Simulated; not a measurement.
# InSmAg2, PBE: a self-consistent calculation at fixed positions

Program: an electronic-structure code (development build), plane waves with its own PAW datasets. The cell is strained, with displaced atoms. It was generated, and needn't be a real material.

## Input

Lengths are in Å, energies in eV and positions fractional. Keys for the starting density, mixing and convergence are left out.

```yaml
crystal:
  lattice:
    - [0.035088, 3.51499, 3.393666]
    - [3.502272, -0.05391, 3.482664]
    - [3.540158, 3.641875, -0.091796]
  atoms:
    - { symbol: In, position: [0.011979, 0.913211, 0.027219] }
    - { symbol: Sm, position: [0.46026, 0.542766, 0.485336] }
    - { symbol: Ag, position: [0.199359, 0.327846, 0.246523] }
    - { symbol: Ag, position: [0.791923, 0.669975, 0.809465] }
kpoints:
  mp_grid: { grid: [5, 5, 4], shift: [0.0, 0.0, 0.5] }
magnetization:
  spin_polarized: false
scf:
  occupations: { method: fermi_dirac }
  lower_state_search: "off"
hamiltonian:
  pseudopotentials: { kind: paw }
  xc: pbe
basis:
  ecutwfc: 420
```

## Result

- Free energy: -29018.9449 eV per cell, -7254.7362 eV per atom (its zero depends on the PAW datasets)
- Energy extrapolated to zero smearing: -29018.5304 eV per cell
- Valence electrons: 67
- k-points at the start of the run: 50
- Spin: not polarised

Electrons near each atom are the smooth valence density's integral over a sphere (radii in Å: In 1.40, Sm 1.40, Ag 1.40). The spheres may overlap, only waves up to 11 Å⁻¹ are summed, and the values aren't ionic charges.

| Atom | Electrons |
|---|---|
| In 1 | 11.61 |
| Sm 2 | 13.81 |
| Ag 3 | 18.24 |
| Ag 4 | 18.18 |

Long-wave Fourier components of the smooth valence density, as its integral over the cell times exp(-iG·r), in electrons:

| h k l | d, Å | Re | Im |
|---|---|---|---|
| 0 0 1 | 4.173 | 4.13 | -3.71 |
| 0 1 0 | 4.115 | -17.0 | 7.80 |
| 1 1 1 | 4.032 | -1.75 | 1.92 |
| 1 0 0 | 3.980 | 7.30 | -3.16 |
| 1 0 1 | 3.601 | -6.74 | 5.00 |
| 0 1 1 | 3.503 | -8.58 | 5.89 |
| 1 1 0 | 3.481 | -9.77 | 2.75 |
| 0 1 -1 | 2.569 | 28.4 | 4.71 |
| 1 1 2 | 2.537 | 33.8 | -4.73 |
| 1 -1 0 | 2.486 | 26.3 | 0.21 |
| 1 0 -1 | 2.469 | 33.8 | 5.96 |
| 1 2 1 | 2.469 | 29.4 | 0.69 |
| 2 1 1 | 2.441 | 32.5 | 1.20 |
| 1 0 2 | 2.204 | -11.9 | -0.91 |

This state isn't known to be the ground state.
